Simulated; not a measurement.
# Si2Ni2Pr, PBE with spin-orbit coupling: a self-consistent calculation at fixed positions

Program: an electronic-structure code (development build), plane waves with its own PAW datasets. The cell is a known structure type with other elements put in, at an estimated volume. It was generated, and needn't be a real material.

## Input

Lengths are in Å, energies in eV and positions fractional. Keys for the starting density, mixing and convergence are left out.

```yaml
crystal:
  lattice:
    - [0.0, 4.035132, 0.0]
    - [4.035132, 0.0, 0.0]
    - [2.017566, 2.017566, -4.866824]
  atoms:
    - { symbol: Si, position: [0.37, 0.37, 0.26] }
    - { symbol: Si, position: [0.63, 0.63, 0.74] }
    - { symbol: Ni, position: [0.75, 0.25, 0.5], spin: 2, spin_axis: [0.0, 1.0, 0.0] }
    - { symbol: Ni, position: [0.25, 0.75, 0.5], spin: 2, spin_axis: [0.0, 1.0, 0.0] }
    - { symbol: Pr, position: [0.0, 0.0, 0.0], spin: 2, spin_axis: [0.0, 1.0, 0.0] }
kpoints:
  mp_grid: { grid: [5, 5, 4], shift: [0.0, 0.0, 0.5] }
magnetization:
  noncollinear: true
  spin_orbit: true
scf:
  occupations: { method: fermi_dirac }
hamiltonian:
  pseudopotentials: { kind: paw_fr }
  xc: pbe
basis:
  ecutwfc: 420
```

## Result

- Free energy: -19896.8248 eV per cell, -3979.3650 eV per atom (its zero depends on the PAW datasets)
- Energy extrapolated to zero smearing: -19896.6980 eV per cell
- Valence electrons: 57
- k-points at the start of the run: 50
- Spin: spinor wavefunctions
- Total spin moment of the cell: about (0.1, 0.1, -1.8) μB

Electrons near each atom are the smooth valence density's integral over a sphere (radii in Å: Si 1.40, Ni 1.38, Pr 1.40). The spheres may overlap, only waves up to 11 Å⁻¹ are summed, and the values aren't ionic charges. The spin moments are the program's own, under a smooth weight round each atom that overlaps its neighbours', so an atom can show some of a neighbour's spin and they needn't add up to the total.

| Atom | Electrons | Spin moment (x, y, z), μB |
|---|---|---|
| Si 1 | 3.65 | 0.00, 0.00, 0.00 |
| Si 2 | 3.65 | 0.00, 0.00, 0.00 |
| Ni 3 | 17.87 | 0.00, 0.00, 0.01 |
| Ni 4 | 17.87 | 0.00, 0.00, 0.01 |
| Pr 5 | 10.45 | 0.10, 0.11, -1.64 |

Long-wave Fourier components of the smooth valence density, as its integral over the cell times exp(-iG·r), in electrons:

| h k l | d, Å | Re | Im |
|---|---|---|---|
| 0 0 1 | 4.867 | -23.3 | 0.00 |
| 0 1 0 | 3.728 | 4.87 | 0.00 |
| 0 1 1 | 3.728 | 4.87 | 0.00 |
| 1 0 0 | 3.728 | 4.87 | 0.00 |
| 1 0 1 | 3.728 | 4.87 | 0.00 |
| 1 1 1 | 2.853 | -19.6 | 0.00 |
| 1 -1 0 | 2.853 | -19.6 | 0.00 |
| 0 1 2 | 2.529 | 5.09 | 0.00 |
| 0 1 -1 | 2.529 | 5.09 | 0.00 |
| 1 0 2 | 2.529 | 5.09 | 0.00 |
| 1 0 -1 | 2.529 | 5.09 | 0.00 |
| 1 1 0 | 2.461 | 28.3 | 0.00 |
| 1 1 2 | 2.461 | 28.3 | 0.00 |
| 1 -1 1 | 2.461 | 28.3 | 0.00 |

This state isn't known to be the ground state. An open f shell has many self-consistent states, and a run often ends in a higher one.
